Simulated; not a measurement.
# Sr4Si4N8, a composed functional: a self-consistent calculation at fixed positions

Program: an electronic-structure code (development build), plane waves with its own PAW datasets. The cell is strained, with displaced atoms. It was generated, and needn't be a real material. It carries a charge of -2 e.

## Input

Lengths are in Å, energies in eV and positions fractional. Keys for the starting density, mixing and convergence are left out.

```yaml
crystal:
  lattice:
    - [5.890518, -0.025745, 0.011011]
    - [-0.031379, 7.181756, -0.011671]
    - [-2.151253, 0.001364, 4.965993]
  atoms:
    - { symbol: Sr, position: [0.353907, 0.560278, 0.165252] }
    - { symbol: Sr, position: [0.62802, 0.107019, 0.299205] }
    - { symbol: Sr, position: [0.638311, 0.402205, 0.810577] }
    - { symbol: Sr, position: [0.316283, 0.93621, 0.648922] }
    - { symbol: Si, position: [0.097793, 0.120402, 0.015294] }
    - { symbol: Si, position: [0.932002, 0.64352, 0.479465] }
    - { symbol: Si, position: [0.922584, 0.838918, 0.951342] }
    - { symbol: Si, position: [0.098361, 0.359058, 0.548321] }
    - { symbol: "N", position: [0.24978, 0.602174, 0.573652] }
    - { symbol: "N", position: [0.751989, 0.074538, 0.923307] }
    - { symbol: "N", position: [0.790935, 0.403634, 0.381888] }
    - { symbol: "N", position: [0.212897, 0.902982, 0.108816] }
    - { symbol: "N", position: [0.231191, 0.232647, 0.364661] }
    - { symbol: "N", position: [0.826372, 0.733709, 0.120921] }
    - { symbol: "N", position: [0.793295, 0.791387, 0.617198] }
    - { symbol: "N", position: [0.260454, 0.262983, 0.894721] }
kpoints:
  mp_grid: { grid: [4, 3, 4], shift: [0.0, 0.0, 0.5] }
magnetization:
  spin_polarized: false
scf:
  occupations: { method: fermi_dirac, width: 0.0114 }
  lower_state_search: "off"
hamiltonian:
  pseudopotentials: { kind: paw }
  xc: { exchange: b88, correlation: pbe }
total_charge: -2
basis:
  ecutwfc: 420
```

## Result

- Free energy: -19851.3176 eV per cell, -1240.7074 eV per atom (its zero depends on the PAW datasets)
- Energy extrapolated to zero smearing: -19851.3169 eV per cell
- Valence electrons: 98
- k-points at the start of the run: 24
- Spin: not polarised

Electrons near each atom are the smooth valence density's integral over a sphere (radii in Å: Sr 1.40, Si 1.40, N 1.02). The spheres may overlap, only waves up to 11 Å⁻¹ are summed, and the values aren't ionic charges.

| Atom | Electrons |
|---|---|
| Sr 1 | 8.28 |
| Sr 2 | 8.38 |
| Sr 3 | 8.28 |
| Sr 4 | 8.28 |
| Si 5 | 5.57 |
| Si 6 | 5.48 |
| Si 7 | 7.08 |
| Si 8 | 5.46 |
| N 9 | 5.10 |
| N 10 | 5.00 |
| N 11 | 5.16 |
| N 12 | 5.31 |
| N 13 | 5.10 |
| N 14 | 5.31 |
| N 15 | 5.20 |
| N 16 | 5.16 |

Long-wave Fourier components of the smooth valence density, as the integral over the cell of the density times exp(-iG·r), in electrons:

| h k l | d, Å | Re | Im |
|---|---|---|---|
| 0 1 0 | 7.181 | 0.96 | -2.62 |
| 1 0 0 | 5.409 | -2.82 | -2.99 |
| 0 0 1 | 4.970 | 0.57 | -2.10 |
| 1 0 -1 | 4.703 | -0.28 | 1.94 |
| 1 -1 0 | 4.340 | 1.41 | -6.39 |
| 1 1 0 | 4.302 | 1.02 | 6.05 |
| 0 1 -1 | 4.093 | 5.75 | -2.07 |
| 0 1 1 | 4.081 | 3.61 | 0.00 |
| 1 -1 -1 | 3.943 | 5.71 | -2.50 |
| 1 1 -1 | 3.925 | 3.43 | 3.18 |
| 0 2 0 | 3.591 | 1.04 | 1.10 |
| 1 0 1 | 3.099 | -0.77 | 1.10 |
| 1 -2 0 | 3.005 | -6.35 | -4.40 |
| 1 2 0 | 2.979 | -8.94 | 0.36 |

This state isn't known to be the ground state.
